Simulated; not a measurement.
# Fe4C4O12F, r2SCAN: a self-consistent calculation at fixed positions

Program: an electronic-structure code (development build), plane waves with its own PAW datasets. The cell is a crystal's, with a point defect. It was generated, and needn't be a real material.

## Input

Lengths are in Å, energies in eV and positions fractional. Keys for the starting density, mixing and convergence are left out.

```yaml
crystal:
  lattice:
    - [7.24654, 3.986899, 0.122139]
    - [-2.442168, 4.033066, 0.069894]
    - [0.04195, -2.576058, 4.938876]
  atoms:
    - { symbol: Fe, position: [0.003532, 0.988927, 0.985491], spin: 4.0 }
    - { symbol: Fe, position: [0.485936, 0.496608, 0.988687], spin: 4.0 }
    - { symbol: Fe, position: [0.256932, 0.74813, 0.517628], spin: 4.0 }
    - { symbol: Fe, position: [0.759677, 0.275986, 0.508774], spin: 4.0 }
    - { symbol: C, position: [0.116422, 0.377663, 0.760077] }
    - { symbol: C, position: [0.622356, 0.838931, 0.729041] }
    - { symbol: C, position: [0.367774, 0.13474, 0.247125] }
    - { symbol: C, position: [0.878959, 0.63017, 0.244857] }
    - { symbol: O, position: [0.244299, 0.22647, 0.74929] }
    - { symbol: O, position: [0.760938, 0.735922, 0.785254] }
    - { symbol: O, position: [0.1157, 0.649044, 0.748884] }
    - { symbol: O, position: [0.60557, 0.167287, 0.762346] }
    - { symbol: O, position: [0.491428, 0.756603, 0.754015] }
    - { symbol: O, position: [0.990761, 0.215802, 0.751918] }
    - { symbol: O, position: [0.243873, 0.252446, 0.235787] }
    - { symbol: O, position: [0.717968, 0.758899, 0.245595] }
    - { symbol: O, position: [0.386795, 0.846703, 0.24478] }
    - { symbol: O, position: [0.887946, 0.356762, 0.272315] }
    - { symbol: O, position: [0.01922, 0.738468, 0.232661] }
    - { symbol: O, position: [0.5125, 0.229131, 0.216079] }
    - { symbol: F, position: [0.41794, 0.021069, 0.952113] }
kpoints:
  mp_grid: { grid: [3, 4, 4], shift: [0.5, 0.5, 0.5] }
magnetization:
  spin_polarized: true
scf:
  occupations: { method: fermi_dirac }
hamiltonian:
  pseudopotentials: { kind: paw }
  xc: r2scan
total_charge: -2
basis:
  ecutwfc: 500
```

## Result

- Free energy: -26542.4930 eV per cell, -1263.9282 eV per atom (its zero depends on the PAW datasets)
- Energy extrapolated to zero smearing: -26542.4063 eV per cell
- Valence electrons: 161
- k-points at the start of the run: 24
- Spin: collinear
- Total spin moment of the cell: about 15.0 μB

Electrons near each atom are the smooth valence density's integral over a sphere (radii in Å: Fe 1.40, C 1.06, O 0.95, F 0.96). The spheres may overlap, only waves up to 11 Å⁻¹ are summed, and the values aren't ionic charges. The spin moments are the program's own, from other spheres that don't overlap.

| Atom | Electrons | Spin moment, μB |
|---|---|---|
| Fe 1 | 15.70 | 2.97 |
| Fe 2 | 15.69 | 3.22 |
| Fe 3 | 15.51 | 3.01 |
| Fe 4 | 15.44 | 3.12 |
| C 5 | 6.07 | -0.01 |
| C 6 | 5.86 | -0.01 |
| C 7 | 6.15 | 0.00 |
| C 8 | 5.22 | -0.04 |
| O 9 | 6.04 | 0.05 |
| O 10 | 6.02 | 0.05 |
| O 11 | 6.04 | 0.05 |
| O 12 | 5.82 | 0.08 |
| O 13 | 6.31 | 0.09 |
| O 14 | 6.13 | 0.04 |
| O 15 | 6.18 | 0.02 |
| O 16 | 5.76 | 0.05 |
| O 17 | 5.97 | 0.05 |
| O 18 | 5.95 | 0.06 |
| O 19 | 6.03 | 0.03 |
| O 20 | 6.17 | 0.27 |
| F 21 | 7.17 | 0.36 |

Long-wave Fourier components of the smooth valence density, as its integral over the cell times exp(-iG·r), in electrons:

| h k l | d, Å | Re | Im |
|---|---|---|---|
| 1 0 0 | 8.028 | -5.86 | -5.68 |
| 0 0 1 | 4.991 | 9.47 | 6.52 |
| 1 0 -1 | 4.778 | -8.03 | -4.04 |
| 0 1 0 | 4.311 | 4.57 | 0.47 |
| 0 1 -1 | 4.209 | 8.71 | -2.34 |
| 1 -1 0 | 4.027 | -5.40 | -5.04 |
| 2 0 0 | 4.014 | 6.69 | 6.61 |
| 1 0 1 | 3.848 | -4.61 | -4.23 |
| 1 1 -1 | 3.841 | -8.01 | 0.82 |
| 1 -1 1 | 3.623 | 26.7 | -4.00 |
| 1 1 0 | 3.604 | 18.2 | -5.64 |
| 2 0 -1 | 3.570 | 30.6 | 1.55 |
| 2 -1 0 | 3.154 | 3.84 | 2.45 |
| 2 1 -1 | 3.014 | 0.67 | 1.73 |

This state isn't known to be the ground state.
